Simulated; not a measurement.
# H2Ba2Ge2, a composed functional: a self-consistent calculation at fixed positions

Program: an electronic-structure code (development build), plane waves with its own PAW datasets. The cell is a known structure type with other elements put in, at an estimated volume. It was generated, and needn't be a real material.

## Input

Lengths are in Å, energies in eV and positions fractional. Keys for the starting density, mixing and convergence are left out.

```yaml
crystal:
  lattice:
    - [4.380635, 0.0, 0.0]
    - [0.0, 4.380635, 0.0]
    - [0.0, 0.0, 7.660201]
  atoms:
    - { symbol: H, position: [0.0, 0.0, 0.0] }
    - { symbol: H, position: [0.5, 0.5, 0.0] }
    - { symbol: Ba, position: [0.0, 0.5, 0.168] }
    - { symbol: Ba, position: [0.5, 0.0, 0.832] }
    - { symbol: Ge, position: [0.0, 0.5, 0.688] }
    - { symbol: Ge, position: [0.5, 0.0, 0.312] }
kpoints:
  mp_grid: { grid: [4, 4, 3], shift: [0.5, 0.5, 0.5] }
magnetization:
  spin_polarized: false
scf:
  occupations: { method: methfessel_paxton, width: 0.093 }
  lower_state_search: "off"
hamiltonian:
  pseudopotentials: { kind: paw }
  xc: { exchange: r2scan, correlation: pbe }
basis:
  ecutwfc: 500
```

## Result

- Free energy: -20563.1773 eV per cell, -3427.1962 eV per atom (its zero depends on the PAW datasets)
- Energy extrapolated to zero smearing: -20563.1751 eV per cell
- Valence electrons: 50
- k-points at the start of the run: 6
- Spin: not polarised

Electrons near each atom are the smooth valence density's integral over a sphere (radii in Å: H 0.66, Ba 1.40, Ge 1.40). The spheres may overlap, only waves up to 11 Å⁻¹ are summed, and the values aren't ionic charges.

| Atom | Electrons |
|---|---|
| H 1 | 0.65 |
| H 2 | 0.65 |
| Ba 3 | 7.44 |
| Ba 4 | 7.44 |
| Ge 5 | 12.57 |
| Ge 6 | 12.57 |

Long-wave Fourier components of the smooth valence density, as its integral over the cell times exp(-iG·r), in electrons:

| h k l | d, Å | Re | Im |
|---|---|---|---|
| 0 0 1 | 7.660 | 0.14 | 0.00 |
| 0 0 2 | 3.830 | -18.7 | 0.00 |
| 0 1 1 | 3.803 | 0.00 | -11.5 |
| 0 1 -1 | 3.803 | 0.00 | 11.5 |
| 1 0 1 | 3.803 | 0.00 | 11.5 |
| 1 0 -1 | 3.803 | 0.00 | -11.5 |
| 1 1 0 | 3.098 | -25.0 | 0.00 |
| 1 -1 0 | 3.098 | -25.0 | 0.00 |
| 0 1 2 | 2.883 | 0.00 | 18.6 |
| 0 1 -2 | 2.883 | 0.00 | -18.6 |
| 1 0 2 | 2.883 | 0.00 | -18.6 |
| 1 0 -2 | 2.883 | 0.00 | 18.6 |
| 1 1 1 | 2.872 | 5.47 | 0.00 |
| 1 1 -1 | 2.872 | 5.47 | 0.00 |

This state isn't known to be the ground state.
